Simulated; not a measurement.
# Ir4B4Y2, PBE: a self-consistent calculation at fixed positions

Program: an electronic-structure code (development build), plane waves with its own PAW datasets. The cell is strained, with displaced atoms. It was generated, and needn't be a real material.

## Input

Lengths are in Å, energies in eV and positions fractional. Keys for the starting density, mixing and convergence are left out.

```yaml
crystal:
  lattice:
    - [0.044627, 4.552061, 2.900556]
    - [-0.052851, -4.629424, 3.024948]
    - [5.639743, 0.095774, -2.970497]
  atoms:
    - { symbol: Ir, position: [0.733811, 0.497902, 0.989447] }
    - { symbol: Ir, position: [0.001155, 0.745895, 0.499926] }
    - { symbol: Ir, position: [0.237551, 0.499616, 0.007861] }
    - { symbol: Ir, position: [0.997664, 0.248504, 0.478781] }
    - { symbol: B, position: [0.690938, 0.8139, 0.251893] }
    - { symbol: B, position: [0.064576, 0.454214, 0.254627] }
    - { symbol: B, position: [0.300554, 0.200262, 0.745621] }
    - { symbol: B, position: [0.943362, 0.562202, 0.752026] }
    - { symbol: "Y", position: [0.37901, 0.1202, 0.252267] }
    - { symbol: "Y", position: [0.633485, 0.878247, 0.754866] }
kpoints:
  mp_grid: { grid: [4, 4, 3], shift: [0.5, 0.0, 0.5] }
magnetization:
  spin_polarized: false
scf:
  occupations: { method: gaussian, width: 0.0176 }
  lower_state_search: "off"
hamiltonian:
  pseudopotentials: { kind: paw }
  xc: pbe
basis:
  ecutwfc: 420
```

## Result

- Free energy: -56069.2212 eV per cell, -5606.9221 eV per atom (its zero depends on the PAW datasets)
- Energy extrapolated to zero smearing: -56069.2208 eV per cell
- Valence electrons: 102
- k-points at the start of the run: 24
- Spin: not polarised

Electrons near each atom are the smooth valence density's integral over a sphere (radii in Å: Ir 1.40, B 1.15, Y 1.40). The spheres may overlap, only waves up to 11 Å⁻¹ are summed, and the values aren't ionic charges.

| Atom | Electrons |
|---|---|
| Ir 1 | 16.36 |
| Ir 2 | 16.32 |
| Ir 3 | 16.39 |
| Ir 4 | 16.36 |
| B 5 | 3.03 |
| B 6 | 3.21 |
| B 7 | 3.01 |
| B 8 | 2.99 |
| Y 9 | 8.80 |
| Y 10 | 8.78 |

Long-wave Fourier components of the smooth valence density, as its integral over the cell times exp(-iG·r), in electrons:

| h k l | d, Å | Re | Im |
|---|---|---|---|
| 0 0 1 | 5.635 | 0.09 | -1.70 |
| 0 1 -1 | 4.623 | -16.8 | 0.38 |
| 1 -1 0 | 4.589 | -0.46 | 0.17 |
| 0 1 0 | 4.577 | -18.5 | -0.02 |
| 1 0 0 | 4.523 | 18.3 | 0.35 |
| 1 0 -1 | 4.492 | -16.9 | 1.53 |
| 1 -1 1 | 3.595 | -4.37 | 1.30 |
| 1 -1 -1 | 3.523 | 5.41 | -0.52 |
| 0 1 -2 | 3.031 | -28.7 | 0.19 |
| 1 0 1 | 2.998 | -27.2 | -0.95 |
| 0 1 1 | 2.993 | -26.5 | -0.34 |
| 1 0 -2 | 2.972 | 27.3 | -2.38 |
| 1 1 -1 | 2.962 | 0.70 | -0.15 |
| 0 0 2 | 2.817 | 22.0 | 3.32 |

This state isn't known to be the ground state.
